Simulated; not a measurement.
# Nb2Br10, a composed functional: a self-consistent calculation at fixed positions

Program: an electronic-structure code (development build), plane waves with its own PAW datasets. The cell is a crystal's, with a point defect. It was generated, and needn't be a real material.

## Input

Lengths are in Å, energies in eV and positions fractional. Keys for the starting density, mixing and convergence are left out.

```yaml
crystal:
  lattice:
    - [6.520679, -0.038295, 0.131933]
    - [-3.165814, 6.404755, -0.092741]
    - [0.052617, -3.604232, 8.98936]
  atoms:
    - { symbol: Nb, position: [0.903908, 0.785262, 0.269165] }
    - { symbol: Br, position: [0.087303, 0.189219, 0.703142] }
    - { symbol: Br, position: [0.214157, 0.140026, 0.429423] }
    - { symbol: Nb, position: [0.750162, 0.797649, 0.540841] }
    - { symbol: Br, position: [0.119676, 0.635703, 0.367267] }
    - { symbol: Br, position: [0.903849, 0.376664, 0.635651] }
    - { symbol: Br, position: [0.722845, 0.034909, 0.267116] }
    - { symbol: Br, position: [0.345142, 0.043761, 0.75244] }
    - { symbol: Br, position: [0.567115, 0.408632, 0.144832] }
    - { symbol: Br, position: [0.463397, 0.554285, 0.829827] }
    - { symbol: Br, position: [0.072036, 0.814768, 0.04992] }
    - { symbol: Br, position: [0.900923, 0.206231, 0.953596] }
kpoints:
  mp_grid: { grid: [3, 3, 2], shift: [0.0, 0.5, 0.0] }
magnetization:
  spin_polarized: false
scf:
  occupations: { method: methfessel_paxton, width: 0.0721 }
  lower_state_search: "off"
hamiltonian:
  pseudopotentials: { kind: paw }
  xc: { exchange: r2scan, correlation: pbesol }
basis:
  ecutwfc: 500
```

## Result

- Free energy: -37130.2263 eV per cell, -3094.1855 eV per atom (its zero depends on the PAW datasets)
- Energy extrapolated to zero smearing: -37130.2268 eV per cell
- Valence electrons: 96
- k-points at the start of the run: 10
- Spin: not polarised

Electrons near each atom are the smooth valence density's integral over a sphere (radii in Å: Nb 1.40, Br 1.40). The spheres may overlap, only waves up to 11 Å⁻¹ are summed, and the values aren't ionic charges.

| Atom | Electrons |
|---|---|
| Nb 1 | 11.40 |
| Br 2 | 6.23 |
| Br 3 | 6.23 |
| Nb 4 | 10.97 |
| Br 5 | 6.13 |
| Br 6 | 6.08 |
| Br 7 | 6.08 |
| Br 8 | 6.04 |
| Br 9 | 6.08 |
| Br 10 | 6.08 |
| Br 11 | 6.12 |
| Br 12 | 5.95 |

Long-wave Fourier components of the smooth valence density, as its integral over the cell times exp(-iG·r), in electrons:

| h k l | d, Å | Re | Im |
|---|---|---|---|
| 0 0 1 | 8.970 | -10.0 | -4.86 |
| 0 1 -1 | 6.107 | -20.8 | -4.17 |
| 0 1 0 | 5.917 | 7.93 | 7.17 |
| 1 0 0 | 5.759 | 18.0 | 10.2 |
| 1 -1 0 | 5.661 | 17.3 | -4.92 |
| 1 -1 1 | 5.312 | -18.0 | -4.64 |
| 1 0 -1 | 5.228 | -14.8 | 3.68 |
| 1 0 1 | 4.537 | 3.18 | -10.4 |
| 0 0 2 | 4.485 | -8.13 | -0.50 |
| 0 1 -2 | 4.476 | 1.49 | 0.28 |
| 1 -1 -1 | 4.393 | 4.51 | -1.07 |
| 0 1 1 | 4.257 | 9.37 | -8.26 |
| 1 -1 2 | 3.936 | -3.39 | 2.71 |
| 1 0 -2 | 3.838 | -6.44 | 2.04 |

This state isn't known to be the ground state.
